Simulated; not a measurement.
# Sc10Sn6, a composed functional: a self-consistent calculation at fixed positions

Program: an electronic-structure code (development build), plane waves with its own PAW datasets. The cell is a known structure type with other elements put in, at an estimated volume. It was generated, and needn't be a real material.

## Input

Lengths are in Å, energies in eV and positions fractional. Keys for the starting density, mixing and convergence are left out.

```yaml
crystal:
  lattice:
    - [8.287092, 0.0, 0.0]
    - [-4.143546, 7.176835, 0.0]
    - [0.0, 0.0, 6.027154]
  atoms:
    - { symbol: Sc, position: [0.3333, 0.6667, 0.0] }
    - { symbol: Sc, position: [0.6666, 0.3333, 0.5] }
    - { symbol: Sc, position: [0.6667, 0.3333, 0.0] }
    - { symbol: Sc, position: [0.3334, 0.6667, 0.5] }
    - { symbol: Sn, position: [0.606, 0.0, 0.25] }
    - { symbol: Sn, position: [0.606, 0.606, 0.75] }
    - { symbol: Sn, position: [0.0, 0.606, 0.25] }
    - { symbol: Sn, position: [0.394, 0.0, 0.75] }
    - { symbol: Sn, position: [0.394, 0.394, 0.25] }
    - { symbol: Sn, position: [0.0, 0.394, 0.75] }
    - { symbol: Sc, position: [0.24, 0.0, 0.25] }
    - { symbol: Sc, position: [0.24, 0.24, 0.75] }
    - { symbol: Sc, position: [0.0, 0.24, 0.25] }
    - { symbol: Sc, position: [0.76, 0.0, 0.75] }
    - { symbol: Sc, position: [0.76, 0.76, 0.25] }
    - { symbol: Sc, position: [0.0, 0.76, 0.75] }
kpoints:
  mp_grid: { grid: [3, 3, 3], shift: [0.0, 0.0, 0.5] }
magnetization:
  spin_polarized: false
scf:
  occupations: { method: fermi_dirac }
  lower_state_search: "off"
hamiltonian:
  pseudopotentials: { kind: paw }
  xc: { exchange: { slater: 0.44, pbe: 0.56 }, correlation: pbe }
basis:
  ecutwfc: 420
```

## Result

- Free energy: -56680.8103 eV per cell, -3542.5506 eV per atom (its zero depends on the PAW datasets)
- Energy extrapolated to zero smearing: -56680.6192 eV per cell
- Valence electrons: 194
- k-points at the start of the run: 10
- Spin: not polarised

Electrons near each atom are the smooth valence density's integral over a sphere (radii in Å: Sc 1.40, Sn 1.40). The spheres may overlap, only waves up to 11 Å⁻¹ are summed, and the values aren't ionic charges.

| Atom | Electrons |
|---|---|
| Sc 1 | 9.62 |
| Sc 2 | 9.62 |
| Sc 3 | 9.62 |
| Sc 4 | 9.62 |
| Sn 5 | 12.52 |
| Sn 6 | 12.52 |
| Sn 7 | 12.52 |
| Sn 8 | 12.52 |
| Sn 9 | 12.52 |
| Sn 10 | 12.52 |
| Sc 11 | 9.46 |
| Sc 12 | 9.46 |
| Sc 13 | 9.46 |
| Sc 14 | 9.46 |
| Sc 15 | 9.46 |
| Sc 16 | 9.46 |

Long-wave Fourier components of the smooth valence density, as its integral over the cell times exp(-iG·r), in electrons:

| h k l | d, Å | Re | Im |
|---|---|---|---|
| 0 1 0 | 7.177 | -11.9 | 0.00 |
| 1 0 0 | 7.177 | -11.9 | 0.00 |
| 1 -1 0 | 7.177 | -11.9 | 0.00 |
| 1 1 0 | 4.144 | -9.37 | 0.00 |
| 1 -2 0 | 4.144 | -9.37 | 0.00 |
| 2 -1 0 | 4.144 | -9.37 | 0.00 |
| 0 2 0 | 3.588 | -1.02 | 0.00 |
| 2 0 0 | 3.588 | -1.00 | 0.00 |
| 2 -2 0 | 3.588 | -1.00 | 0.00 |
| 1 1 1 | 3.414 | 14.1 | 0.00 |
| 1 1 -1 | 3.414 | -14.1 | 0.00 |
| 1 -2 1 | 3.414 | 14.1 | 0.00 |
| 1 -2 -1 | 3.414 | -14.1 | 0.00 |
| 2 -1 1 | 3.414 | -14.1 | 0.00 |

This state isn't known to be the ground state.
